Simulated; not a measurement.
# La2F2O2, a composed functional: a self-consistent calculation at fixed positions

Program: an electronic-structure code (development build), plane waves with its own PAW datasets. The cell is strained, with displaced atoms. It was generated, and needn't be a real material.

## Input

Lengths are in Å, energies in eV and positions fractional. Keys for the starting density, mixing and convergence are left out.

```yaml
crystal:
  lattice:
    - [4.174323, 0.027238, -0.028674]
    - [0.027238, 4.056405, -0.028103]
    - [-0.040923, -0.040107, 5.829087]
  atoms:
    - { symbol: La, position: [0.511827, 0.999909, 0.736862] }
    - { symbol: La, position: [0.964812, 0.482631, 0.228637] }
    - { symbol: F, position: [0.985042, 0.976823, 0.540869] }
    - { symbol: F, position: [0.5232, 0.48193, 0.471149] }
    - { symbol: O, position: [0.060863, 0.913503, 0.010168] }
    - { symbol: O, position: [0.510842, 0.500571, 0.00754] }
kpoints:
  mp_grid: { grid: [4, 5, 3], shift: [0.5, 0.0, 0.5] }
magnetization:
  spin_polarized: false
scf:
  occupations: { method: fermi_dirac }
  lower_state_search: "off"
hamiltonian:
  pseudopotentials: { kind: paw }
  xc: { exchange: r2scan, correlation: pbe }
basis:
  ecutwfc: 500
```

## Result

- Free energy: -15296.8930 eV per cell, -2549.4822 eV per atom (its zero depends on the PAW datasets)
- Energy extrapolated to zero smearing: -15296.8930 eV per cell
- Valence electrons: 48
- k-points at the start of the run: 30
- Spin: not polarised

Electrons near each atom are the smooth valence density's integral over a sphere (radii in Å: La 1.40, F 0.96, O 0.95). The spheres may overlap, only waves up to 11 Å⁻¹ are summed, and the values aren't ionic charges.

| Atom | Electrons |
|---|---|
| La 1 | 8.12 |
| La 2 | 8.29 |
| F 3 | 6.80 |
| F 4 | 6.79 |
| O 5 | 5.69 |
| O 6 | 5.69 |

Long-wave Fourier components of the smooth valence density, as its integral over the cell times exp(-iG·r), in electrons:

| h k l | d, Å | Re | Im |
|---|---|---|---|
| 0 0 1 | 5.828 | -0.81 | -0.17 |
| 1 0 0 | 4.174 | -0.42 | 1.68 |
| 0 1 0 | 4.056 | -0.81 | 2.32 |
| 1 0 -1 | 3.416 | 0.14 | 4.43 |
| 1 0 1 | 3.372 | 1.31 | -9.81 |
| 0 1 -1 | 3.351 | -0.88 | -9.66 |
| 0 1 1 | 3.308 | -2.28 | 14.1 |
| 1 1 0 | 2.928 | 12.3 | 0.55 |
| 0 0 2 | 2.914 | 11.4 | -3.40 |
| 1 -1 0 | 2.890 | 10.4 | -5.75 |
| 1 1 -1 | 2.637 | -0.12 | -0.53 |
| 1 1 1 | 2.596 | -3.29 | -1.05 |
| 1 -1 1 | 2.589 | -4.20 | -2.05 |
| 1 -1 -1 | 2.589 | -2.34 | -2.15 |

This state isn't known to be the ground state.
